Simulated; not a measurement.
# Li2Os3B5, a composed functional: a self-consistent calculation at fixed positions

Program: an electronic-structure code (development build), plane waves with its own PAW datasets. The cell is a known structure type with other elements put in, at an estimated volume. It was generated, and needn't be a real material.

## Input

Lengths are in Å, energies in eV and positions fractional. Keys for the starting density, mixing and convergence are left out.

```yaml
crystal:
  lattice:
    - [0.0, 3.652117, 0.0]
    - [0.580311, -1.826058, 4.765488]
    - [5.94781, -1.826058, 0.0]
  atoms:
    - { symbol: Li, position: [0.0527, 0.4389, 0.2321] }
    - { symbol: Li, position: [0.3817, 0.5611, 0.7679] }
    - { symbol: Os, position: [0.868, 0.8641, 0.4043] }
    - { symbol: Os, position: [0.5996, 0.1359, 0.5957] }
    - { symbol: B, position: [0.474, 0.065, 0.879] }
    - { symbol: B, position: [0.53, 0.935, 0.121] }
    - { symbol: Os, position: [0.0, 0.0, 0.0] }
    - { symbol: B, position: [0.733, 0.5, 0.5] }
    - { symbol: B, position: [0.358, 0.977, 0.313] }
    - { symbol: B, position: [0.068, 0.023, 0.687] }
kpoints:
  mp_grid: { grid: [3, 2, 2], shift: [0, 0, 0] }
magnetization:
  spin_polarized: false
scf:
  occupations: { method: fermi_dirac }
hamiltonian:
  pseudopotentials: { kind: paw }
  xc:
    exchange: pbe
    correlation: pbe
    exx: { coeff: 0.233, omega: 0.31 }
basis:
  ecutwfc: 420
```

## Result

The hybrid ran on the mesh above. Its free energy and density were then corrected to a 5×4×3 mesh, by adding the change that a PBE run showed between the two meshes.

- Free energy: -35341.6484 eV per cell, -3534.1648 eV per atom (its zero depends on the PAW datasets)
- Valence electrons: 69
- k-points at the start of the run: 8
- Spin: not polarised

Electrons near each atom are the smooth valence density's integral over a sphere (radii in Å: Li 1.40, Os 1.40, B 1.15). The spheres may overlap, only waves up to 11 Å⁻¹ are summed, and the values aren't ionic charges.

| Atom | Electrons |
|---|---|
| Li 1 | 2.78 |
| Li 2 | 2.78 |
| Os 3 | 16.49 |
| Os 4 | 16.50 |
| B 5 | 4.51 |
| B 6 | 4.51 |
| Os 7 | 16.22 |
| B 8 | 4.05 |
| B 9 | 4.36 |
| B 10 | 4.35 |

Long-wave Fourier components of the smooth valence density, as its integral over the cell times exp(-iG·r), in electrons:

| h k l | d, Å | Re | Im |
|---|---|---|---|
| 0 0 1 | 5.904 | -9.11 | 0.00 |
| 0 1 0 | 4.766 | 31.1 | 0.00 |
| 0 1 1 | 3.949 | 11.6 | 0.00 |
| 0 1 -1 | 3.507 | -7.34 | 0.00 |
| 1 0 0 | 3.315 | 6.17 | 11.0 |
| 1 -1 -1 | 3.315 | 6.17 | 11.0 |
| 1 0 -1 | 3.239 | 7.40 | -2.59 |
| 1 -1 0 | 3.239 | 7.40 | -2.60 |
| 0 0 2 | 2.952 | 11.4 | 0.00 |
| 0 1 2 | 2.658 | 1.35 | 0.00 |
| 1 0 1 | 2.635 | 8.28 | -17.2 |
| 1 -1 -2 | 2.635 | 8.28 | -17.2 |
| 1 -1 1 | 2.524 | 6.58 | -1.42 |
| 1 0 -2 | 2.524 | 6.58 | -1.43 |

This state isn't known to be the ground state.
